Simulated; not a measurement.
# Ge2Th2O8, a composed functional: a self-consistent calculation at fixed positions

Program: an electronic-structure code (development build), plane waves with its own PAW datasets. The cell is strained, with displaced atoms. It was generated, and needn't be a real material.

## Input

Lengths are in Å, energies in eV and positions fractional. Keys for the starting density, mixing and convergence are left out.

```yaml
crystal:
  lattice:
    - [-3.659465, 3.665144, 3.315274]
    - [3.481839, -3.685359, 3.14123]
    - [3.67687, 3.702764, -3.337626]
  atoms:
    - { symbol: Ge, position: [0.493248, 0.513007, 0.002256] }
    - { symbol: Ge, position: [0.24716, 0.773628, 0.497636] }
    - { symbol: Th, position: [0.97393, 0.981526, 0.995433] }
    - { symbol: Th, position: [0.751433, 0.243776, 0.487843] }
    - { symbol: O, position: [0.463856, 0.312437, 0.160789] }
    - { symbol: O, position: [0.08682, 0.402411, 0.302726] }
    - { symbol: O, position: [0.135854, 0.334532, 0.841871] }
    - { symbol: O, position: [0.092115, 0.742163, 0.702796] }
    - { symbol: O, position: [0.234294, 0.932123, 0.335024] }
    - { symbol: O, position: [0.689678, 0.534183, 0.854149] }
    - { symbol: O, position: [0.64786, 0.935117, 0.703363] }
    - { symbol: O, position: [0.658591, 0.855284, 0.177468] }
kpoints:
  mp_grid: { grid: [4, 4, 4], shift: [0.5, 0.5, 0.5] }
magnetization:
  spin_polarized: false
scf:
  occupations: { method: fermi_dirac }
  lower_state_search: "off"
hamiltonian:
  pseudopotentials: { kind: paw }
  xc: { exchange: rpbe, correlation: pbe }
basis:
  ecutwfc: 420
```

## Result

- Free energy: -39668.7026 eV per cell, -3305.7252 eV per atom (its zero depends on the PAW datasets)
- Energy extrapolated to zero smearing: -39668.7026 eV per cell
- Valence electrons: 100
- k-points at the start of the run: 32
- Spin: not polarised

Electrons near each atom are the smooth valence density's integral over a sphere (radii in Å: Ge 1.40, Th 1.40, O 0.95). The spheres may overlap, only waves up to 11 Å⁻¹ are summed, and the values aren't ionic charges.

| Atom | Electrons |
|---|---|
| Ge 1 | 15.81 |
| Ge 2 | 15.02 |
| Th 3 | 8.82 |
| Th 4 | 8.54 |
| O 5 | 5.79 |
| O 6 | 5.79 |
| O 7 | 5.80 |
| O 8 | 5.76 |
| O 9 | 5.92 |
| O 10 | 5.90 |
| O 11 | 5.75 |
| O 12 | 5.99 |

Long-wave Fourier components of the smooth valence density, as its integral over the cell times exp(-iG·r), in electrons:

| h k l | d, Å | Re | Im |
|---|---|---|---|
| 0 0 1 | 5.143 | 4.11 | -0.72 |
| 1 -1 0 | 5.120 | 1.52 | 2.46 |
| 1 0 -1 | 4.925 | -4.20 | 5.08 |
| 0 1 -1 | 4.867 | -6.85 | -4.43 |
| 1 0 0 | 4.838 | -4.17 | -6.14 |
| 0 1 0 | 4.663 | -3.98 | 8.33 |
| 1 -1 1 | 3.684 | 38.6 | 3.23 |
| 1 -1 -1 | 3.575 | 38.7 | 4.10 |
| 1 1 -1 | 3.225 | -1.71 | 1.09 |
| 0 1 -2 | 2.961 | -10.7 | 10.9 |
| 1 0 -2 | 2.945 | -13.7 | -13.6 |
| 2 -1 0 | 2.939 | -19.4 | 12.5 |
| 2 -1 -1 | 2.929 | -6.29 | -11.4 |
| 1 -2 1 | 2.893 | -11.9 | -13.2 |

This state isn't known to be the ground state.
